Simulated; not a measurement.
# Os2V4, a composed functional: a self-consistent calculation at fixed positions

Program: an electronic-structure code (development build), plane waves with its own PAW datasets. The cell is a known structure type with other elements put in, at an estimated volume. It was generated, and needn't be a real material.

## Input

Lengths are in Å, energies in eV and positions fractional. Keys for the starting density, mixing and convergence are left out.

```yaml
crystal:
  lattice:
    - [0.0, 4.41023512, 0.0]
    - [0.0, -2.20511756, 4.06923342]
    - [3.83429932, 2.20511756, 0.0]
  atoms:
    - { symbol: Os, position: [0.0, 0.0, 0.0], spin: 2.0 }
    - { symbol: Os, position: [0.25, 0.5, 0.5], spin: -2.0 }
    - { symbol: V, position: [0.67, 0.0, 0.66], spin: 2.0 }
    - { symbol: V, position: [0.33, 0.0, 0.34], spin: -2.0 }
    - { symbol: V, position: [0.58, 0.5, 0.84], spin: 2.0 }
    - { symbol: V, position: [0.92, 0.5, 0.16], spin: -2.0 }
kpoints:
  mp_grid: { grid: [3, 3, 3], shift: [0, 0, 0] }
magnetization:
  spin_polarized: true
scf:
  occupations: { method: fermi_dirac }
hamiltonian:
  pseudopotentials: { kind: paw }
  xc:
    exchange: pbe
    correlation: pbe
    exx: { coeff: 0.263, omega: 0.338 }
basis:
  ecutwfc: 420
```

## Result

The hybrid ran on the mesh above. Its free energy and density were then corrected to a 5×5×5 mesh, by adding the change that a PBE run showed between the two meshes.

- Free energy: -34413.8726 eV per cell, -5735.6454 eV per atom (its zero depends on the PAW datasets)
- Valence electrons: 84
- k-points at the start of the run: 10
- Spin: collinear
- Total spin moment of the cell: about -0.7 μB

Electrons near each atom are the smooth valence density's integral over a sphere (radii in Å: Os 1.40, V 1.40). The spheres may overlap, only waves up to 11 Å⁻¹ are summed, and the values aren't ionic charges. The spin moments are the program's own, from other spheres that don't overlap.

| Atom | Electrons | Spin moment, μB |
|---|---|---|
| Os 1 | 15.68 | -0.04 |
| Os 2 | 15.68 | -0.04 |
| V 3 | 13.34 | -0.14 |
| V 4 | 13.34 | -0.14 |
| V 5 | 13.34 | -0.14 |
| V 6 | 13.34 | -0.14 |

Long-wave Fourier components of the smooth valence density, as its integral over the cell times exp(-iG·r), in electrons:

| h k l | d, Å | Re | Im |
|---|---|---|---|
| 1 0 0 | 3.460 | 1.48 | -1.48 |
| 1 0 1 | 3.460 | 1.48 | 1.48 |
| 1 -1 0 | 3.460 | 1.48 | 1.48 |
| 1 -1 1 | 3.460 | 1.48 | -1.48 |
| 0 1 1 | 2.791 | -0.11 | 0.00 |
| 0 1 -1 | 2.791 | -0.11 | 0.00 |
| 1 1 0 | 2.212 | -0.01 | -0.01 |
| 1 1 1 | 2.212 | -0.01 | 0.01 |
| 1 -2 0 | 2.212 | -0.01 | 0.01 |
| 1 -2 1 | 2.212 | -0.01 | -0.01 |
| 1 0 -1 | 2.134 | 17.9 | 17.9 |
| 1 -1 -1 | 2.134 | 17.9 | -17.9 |
| 1 0 2 | 2.134 | 17.9 | -17.9 |
| 1 -1 2 | 2.134 | 17.9 | 17.9 |

This state isn't known to be the ground state.
